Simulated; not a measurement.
# PrNi2Si2, PBE +U: a self-consistent calculation at fixed positions

Program: an electronic-structure code (development build), plane waves with its own PAW datasets. The cell is strained, with displaced atoms. It was generated, and needn't be a real material.

## Input

Lengths are in Å, energies in eV and positions fractional. Keys for the starting density, mixing and convergence are left out.

```yaml
crystal:
  lattice:
    - [-0.020451, 3.929377, -0.003505]
    - [4.306957, -0.020451, 0.053393]
    - [2.079737, 1.958633, -4.978497]
  atoms:
    - { symbol: Pr, position: [0.007904, 0.018277, 0.991753] }
    - { symbol: Ni, position: [0.731457, 0.302982, 0.498061] }
    - { symbol: Ni, position: [0.212492, 0.744377, 0.508824] }
    - { symbol: Si, position: [0.416731, 0.43982, 0.203401] }
    - { symbol: Si, position: [0.528438, 0.551345, 0.779709] }
kpoints:
  mp_grid: { grid: [5, 5, 4], shift: [0.5, 0.5, 0.0] }
magnetization:
  spin_polarized: true
scf:
  occupations: { method: fermi_dirac }
hamiltonian:
  pseudopotentials: { kind: paw }
  xc: pbe
  hubbard:
    projectors: all-electron-ortho-atomic
    sites:
      - { species: Ni, l: d, u: 3.57, j: 0.85 }
      - { species: Pr, l: f, u: 7.6, j: 0.8 }
basis:
  ecutwfc: 420
```

## Result

- Free energy: -19884.9476 eV per cell, -3976.9895 eV per atom (its zero depends on the PAW datasets)
- Energy extrapolated to zero smearing: -19884.8963 eV per cell
- Valence electrons: 57
- k-points at the start of the run: 51
- Spin: collinear
- Total spin moment of the cell: about 2.4 μB

Electrons near each atom are the smooth valence density's integral over a sphere (radii in Å: Pr 1.40, Ni 1.38, Si 1.40). The spheres may overlap, only waves up to 11 Å⁻¹ are summed, and the values aren't ionic charges. The spin moments are the program's own, from other spheres that don't overlap.

| Atom | Electrons | Spin moment, μB |
|---|---|---|
| Pr 1 | 10.45 | 1.95 |
| Ni 2 | 17.76 | 0.13 |
| Ni 3 | 17.66 | 0.16 |
| Si 4 | 3.59 | 0.00 |
| Si 5 | 3.86 | 0.00 |

Long-wave Fourier components of the smooth valence density, as its integral over the cell times exp(-iG·r), in electrons:

| h k l | d, Å | Re | Im |
|---|---|---|---|
| 0 0 1 | 5.002 | -21.8 | 1.26 |
| 0 1 0 | 3.991 | -1.60 | -0.18 |
| 0 1 1 | 3.920 | 9.98 | -1.44 |
| 1 0 1 | 3.659 | 4.52 | -0.55 |
| 1 0 0 | 3.655 | 5.64 | -0.61 |
| 1 -1 0 | 2.917 | -18.1 | -7.92 |
| 1 1 1 | 2.888 | -19.6 | -0.31 |
| 0 1 -1 | 2.669 | 10.2 | -1.46 |
| 0 1 2 | 2.605 | 2.37 | 0.64 |
| 1 0 2 | 2.545 | 4.71 | 0.41 |
| 1 0 -1 | 2.541 | 1.96 | -0.88 |
| 1 -1 1 | 2.540 | 28.0 | 7.91 |
| 1 1 0 | 2.518 | 29.0 | 0.18 |
| 0 0 2 | 2.501 | 27.8 | -0.77 |

This state isn't known to be the ground state. An open f shell has many self-consistent states, and a run often ends in a higher one.
